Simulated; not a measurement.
# Ag4In2, PBE: a self-consistent calculation at fixed positions

Program: an electronic-structure code (development build), plane waves with its own PAW datasets. The cell is a known structure type with other elements put in, at an estimated volume. It was generated, and needn't be a real material.

## Input

Lengths are in Å, energies in eV and positions fractional. Keys for the starting density, mixing and convergence are left out.

```yaml
crystal:
  lattice:
    - [2.279568, 3.948325, 0.0]
    - [-2.279568, 3.948325, 0.0]
    - [0.0, 0.0, 5.555515]
  atoms:
    - { symbol: Ag, position: [0.3333, 0.3334, 0.25] }
    - { symbol: Ag, position: [0.6666, 0.6667, 0.75] }
    - { symbol: Ag, position: [0.0, 0.0, 0.0] }
    - { symbol: Ag, position: [0.0, 0.0, 0.5] }
    - { symbol: In, position: [0.3333, 0.3334, 0.75] }
    - { symbol: In, position: [0.6666, 0.6667, 0.25] }
kpoints:
  mp_grid: { grid: [5, 5, 3], shift: [0.0, 0.0, 0.5] }
magnetization:
  spin_polarized: false
scf:
  occupations: { method: fermi_dirac }
  lower_state_search: "off"
hamiltonian:
  pseudopotentials: { kind: paw }
  xc: pbe
basis:
  ecutwfc: 420
```

## Result

- Free energy: -41556.8838 eV per cell, -6926.1473 eV per atom (its zero depends on the PAW datasets)
- Energy extrapolated to zero smearing: -41556.8558 eV per cell
- Valence electrons: 102
- k-points at the start of the run: 18
- Spin: not polarised

Electrons near each atom are the smooth valence density's integral over a sphere (radii in Å: Ag 1.40, In 1.40). The spheres may overlap, only waves up to 11 Å⁻¹ are summed, and the values aren't ionic charges.

| Atom | Electrons |
|---|---|
| Ag 1 | 18.34 |
| Ag 2 | 18.34 |
| Ag 3 | 18.19 |
| Ag 4 | 18.19 |
| In 5 | 11.70 |
| In 6 | 11.70 |

Long-wave Fourier components of the smooth valence density, as its integral over the cell times exp(-iG·r), in electrons:

| h k l | d, Å | Re | Im |
|---|---|---|---|
| 0 1 0 | 3.948 | 5.60 | 0.01 |
| 1 0 0 | 3.948 | 5.60 | -0.01 |
| 1 1 0 | 3.948 | 5.62 | 0.00 |
| 0 1 1 | 3.218 | -9.06 | 0.00 |
| 0 1 -1 | 3.218 | 9.06 | 0.00 |
| 1 0 1 | 3.218 | -9.06 | 0.00 |
| 1 0 -1 | 3.218 | 9.06 | 0.00 |
| 1 1 1 | 3.218 | 9.06 | 0.00 |
| 1 1 -1 | 3.218 | -9.06 | 0.00 |
| 0 0 2 | 2.778 | -14.0 | 0.00 |
| 1 -1 0 | 2.280 | 50.4 | 0.02 |
| 1 2 0 | 2.280 | 50.4 | -0.01 |
| 2 1 0 | 2.280 | 50.4 | 0.01 |
| 0 1 2 | 2.272 | 34.9 | 0.00 |

This state isn't known to be the ground state.
